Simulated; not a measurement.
# As2Na6, a composed functional: a self-consistent calculation at fixed positions

Program: an electronic-structure code (development build), plane waves with its own PAW datasets. The cell is a slab in vacuum. It was generated, and needn't be a real material.

## Input

Lengths are in Å, energies in eV and positions fractional. Keys for the starting density, mixing and convergence are left out.

```yaml
crystal:
  lattice:
    - [9.251393, 0.0, 0.0]
    - [-0.002264, 5.23771, 0.0]
    - [0.0, 0.0, 20.05067605]
  atoms:
    - { symbol: As, position: [0.255715, 0.920326, 0.57246479] }
    - { symbol: As, position: [0.741917, 0.410098, 0.49454922] }
    - { symbol: Na, position: [0.243589, 0.906032, 0.4282726] }
    - { symbol: Na, position: [0.762773, 0.89851, 0.42392586] }
    - { symbol: Na, position: [0.585323, 0.914575, 0.57602678] }
    - { symbol: Na, position: [0.074875, 0.407349, 0.49651967] }
    - { symbol: Na, position: [0.91418, 0.931463, 0.57607415] }
    - { symbol: Na, position: [0.420368, 0.412129, 0.49520658] }
kpoints:
  mp_grid: { grid: [2, 4, 1], shift: [0.5, 0.0, 0.0] }
magnetization:
  spin_polarized: false
scf:
  occupations: { method: fermi_dirac }
  lower_state_search: "off"
hamiltonian:
  pseudopotentials: { kind: paw }
  xc: { exchange: b88, correlation: pbe }
efield:
  axis: 3
  dipole_correction: true
basis:
  ecutwfc: 420
```

## Result

- Free energy: -18664.6483 eV per cell, -2333.0810 eV per atom (its zero depends on the PAW datasets)
- Energy extrapolated to zero smearing: -18664.6067 eV per cell
- Valence electrons: 84
- k-points at the start of the run: 4
- Spin: not polarised

Electrons near each atom are the smooth valence density's integral over a sphere (radii in Å: As 1.40, Na 1.40). The spheres may overlap, only waves up to 11 Å⁻¹ are summed, and the values aren't ionic charges.

| Atom | Electrons |
|---|---|
| As 1 | 13.77 |
| As 2 | 13.85 |
| Na 3 | 8.25 |
| Na 4 | 8.21 |
| Na 5 | 8.19 |
| Na 6 | 8.22 |
| Na 7 | 8.18 |
| Na 8 | 8.23 |

Long-wave Fourier components of the smooth valence density, as the integral over the cell of the density times exp(-iG·r), in electrons:

| h k l | d, Å | Re | Im |
|---|---|---|---|
| 0 0 1 | 20.051 | -77.8 | 5.86 |
| 0 0 2 | 10.025 | 61.1 | -9.92 |
| 1 0 0 | 9.251 | -0.13 | 0.68 |
| 1 0 1 | 8.400 | 3.20 | -1.74 |
| 1 0 -1 | 8.400 | -2.83 | -0.53 |
| 1 0 2 | 6.799 | -5.48 | 3.33 |
| 1 0 -2 | 6.799 | 4.85 | 1.26 |
| 0 0 3 | 6.684 | -38.6 | 11.0 |
| 1 0 3 | 5.418 | 6.44 | -4.88 |
| 1 0 -3 | 5.418 | -5.46 | -2.52 |
| 0 1 0 | 5.238 | 13.5 | 6.91 |
| 0 1 1 | 5.068 | -12.0 | 1.81 |
| 0 1 -1 | 5.068 | -6.96 | -10.9 |
| 0 0 4 | 5.013 | 16.0 | -8.96 |

This state isn't known to be the ground state.
